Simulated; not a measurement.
# Pb2Ti2O6, r2SCAN +U: a self-consistent calculation at fixed positions

Program: an electronic-structure code (development build), plane waves with its own PAW datasets. The cell matches entry 2107527 of the Crystallography Open Database, at 0.993 times its volume per atom.

## Input

Lengths are in Å, energies in eV and positions fractional. Keys for the starting density, mixing and convergence are left out.

```yaml
crystal:
  lattice:
    - [3.93813542, 3.93813542, 0.0]
    - [3.93813542, -3.93813542, 0.0]
    - [0.0, 0.0, 4.01685024]
  atoms:
    - { symbol: Pb, position: [0.0, 0.0, 0.0] }
    - { symbol: Pb, position: [0.5, 0.5, 0.0] }
    - { symbol: Ti, position: [0.0, 0.5, 0.523] }
    - { symbol: Ti, position: [0.5, 0.0, 0.523] }
    - { symbol: O, position: [0.0, 0.5, 0.066] }
    - { symbol: O, position: [0.5, 0.0, 0.066] }
    - { symbol: O, position: [0.25, 0.25, 0.567] }
    - { symbol: O, position: [0.75, 0.75, 0.567] }
    - { symbol: O, position: [0.25, 0.75, 0.567] }
    - { symbol: O, position: [0.75, 0.25, 0.567] }
kpoints:
  mp_grid: { grid: [3, 3, 5], shift: [0.5, 0.5, 0.0] }
magnetization:
  spin_polarized: true
scf:
  occupations: { method: gaussian, width: 0.1945 }
hamiltonian:
  pseudopotentials: { kind: paw }
  xc: r2scan
  hubbard:
    projectors: all-electron-ortho-atomic
    sites: [{ species: Ti, l: d, u_eff: 2.01 }]
basis:
  ecutwfc: 500
```

## Result

- Free energy: -32268.2536 eV per cell, -3226.8254 eV per atom (its zero depends on the PAW datasets)
- Energy extrapolated to zero smearing: -32268.2536 eV per cell
- Valence electrons: 88
- k-points at the start of the run: 9
- Spin: collinear, with every site's spin moment under 0.01 μB

Electrons near each atom are the smooth valence density's integral over a sphere (radii in Å: Pb 1.40, Ti 1.40, O 0.95). The spheres may overlap, only waves up to 11 Å⁻¹ are summed, and the values aren't ionic charges.

| Atom | Electrons |
|---|---|
| Pb 1 | 11.78 |
| Pb 2 | 11.78 |
| Ti 3 | 11.82 |
| Ti 4 | 11.82 |
| O 5 | 5.74 |
| O 6 | 5.74 |
| O 7 | 5.74 |
| O 8 | 5.74 |
| O 9 | 5.74 |
| O 10 | 5.74 |

Long-wave Fourier components of the smooth valence density, as its integral over the cell times exp(-iG·r), in electrons:

| h k l | d, Å | Re | Im |
|---|---|---|---|
| 0 0 1 | 4.017 | -7.55 | 6.66 |
| 1 1 0 | 3.938 | -8.62 | 0.00 |
| 1 -1 0 | 3.938 | -8.62 | 0.00 |
| 1 1 1 | 2.812 | 19.3 | 1.56 |
| 1 1 -1 | 2.812 | 19.3 | -1.56 |
| 1 -1 1 | 2.812 | 19.3 | 1.56 |
| 1 -1 -1 | 2.812 | 19.3 | -1.56 |
| 0 2 0 | 2.785 | 18.5 | 0.00 |
| 2 0 0 | 2.785 | 18.5 | 0.00 |
| 0 2 1 | 2.288 | 19.5 | -7.31 |
| 0 2 -1 | 2.288 | 19.5 | 7.31 |
| 2 0 1 | 2.288 | 19.5 | -7.31 |
| 2 0 -1 | 2.288 | 19.5 | 7.31 |
| 0 0 2 | 2.008 | 30.1 | -16.5 |

This state isn't known to be the ground state.
